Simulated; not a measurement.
# Cr4Te4, PBEsol with spin-orbit coupling: a self-consistent calculation at fixed positions

Program: an electronic-structure code (development build), plane waves with its own PAW datasets. The cell is strained, with displaced atoms. It was generated, and needn't be a real material.

## Input

Lengths are in Å, energies in eV and positions fractional. Keys for the starting density, mixing and convergence are left out.

```yaml
crystal:
  lattice:
    - [5.857902, 3.046776, -0.008459]
    - [-2.005102, 3.137652, -0.023364]
    - [0.011405, -0.034702, 5.669373]
  atoms:
    - { symbol: Cr, position: [0.966182, 0.028461, 0.988936] }
    - { symbol: Cr, position: [0.479853, 0.523878, 0.998694] }
    - { symbol: Cr, position: [0.981183, 0.029105, 0.496177] }
    - { symbol: Cr, position: [0.486205, 0.479643, 0.554235] }
    - { symbol: Te, position: [0.216373, 0.53945, 0.266981] }
    - { symbol: Te, position: [0.692406, 0.969557, 0.230488] }
    - { symbol: Te, position: [0.336328, 0.034509, 0.74939] }
    - { symbol: Te, position: [0.837007, 0.459841, 0.74626] }
kpoints:
  mp_grid: { grid: [3, 5, 3], shift: [0.0, 0.5, 0.5] }
magnetization:
  noncollinear: true
  spin_orbit: true
scf:
  occupations: { method: fermi_dirac }
hamiltonian:
  pseudopotentials: { kind: paw_fr }
  xc: pbesol
basis:
  ecutwfc: 420
```

## Result

- Free energy: -41007.8901 eV per cell, -5125.9863 eV per atom (its zero depends on the PAW datasets)
- Energy extrapolated to zero smearing: -41007.6587 eV per cell
- Valence electrons: 120
- k-points at the start of the run: 23
- Spin: spinor wavefunctions, with every site's spin moment under 0.01 μB

Electrons near each atom are the smooth valence density's integral over a sphere (radii in Å: Cr 1.40, Te 1.40). The spheres may overlap, only waves up to 11 Å⁻¹ are summed, and the values aren't ionic charges.

| Atom | Electrons |
|---|---|
| Cr 1 | 13.93 |
| Cr 2 | 14.05 |
| Cr 3 | 13.79 |
| Cr 4 | 14.13 |
| Te 5 | 14.44 |
| Te 6 | 14.55 |
| Te 7 | 14.65 |
| Te 8 | 14.57 |

Long-wave Fourier components of the smooth valence density, as its integral over the cell times exp(-iG·r), in electrons:

| h k l | d, Å | Re | Im |
|---|---|---|---|
| 1 0 0 | 6.577 | -2.21 | 0.86 |
| 0 0 1 | 5.669 | 0.54 | 5.00 |
| 1 0 -1 | 4.301 | -1.43 | 4.64 |
| 1 0 1 | 4.287 | -2.00 | 1.32 |
| 0 1 0 | 3.709 | 0.05 | -3.99 |
| 1 -1 0 | 3.361 | 22.0 | 11.8 |
| 2 0 0 | 3.288 | 12.2 | 18.0 |
| 0 1 -1 | 3.122 | -7.41 | 5.67 |
| 1 1 0 | 3.114 | 24.3 | 3.26 |
| 0 1 1 | 3.086 | 11.0 | -0.17 |
| 1 -1 1 | 2.904 | 32.2 | 3.85 |
| 1 -1 -1 | 2.879 | -31.4 | 4.42 |
| 2 0 -1 | 2.849 | 26.0 | -8.11 |
| 2 0 1 | 2.840 | -26.1 | 11.9 |

A later search on this cell and these settings reached a state 106 meV per atom lower, so the state above isn't the ground state.
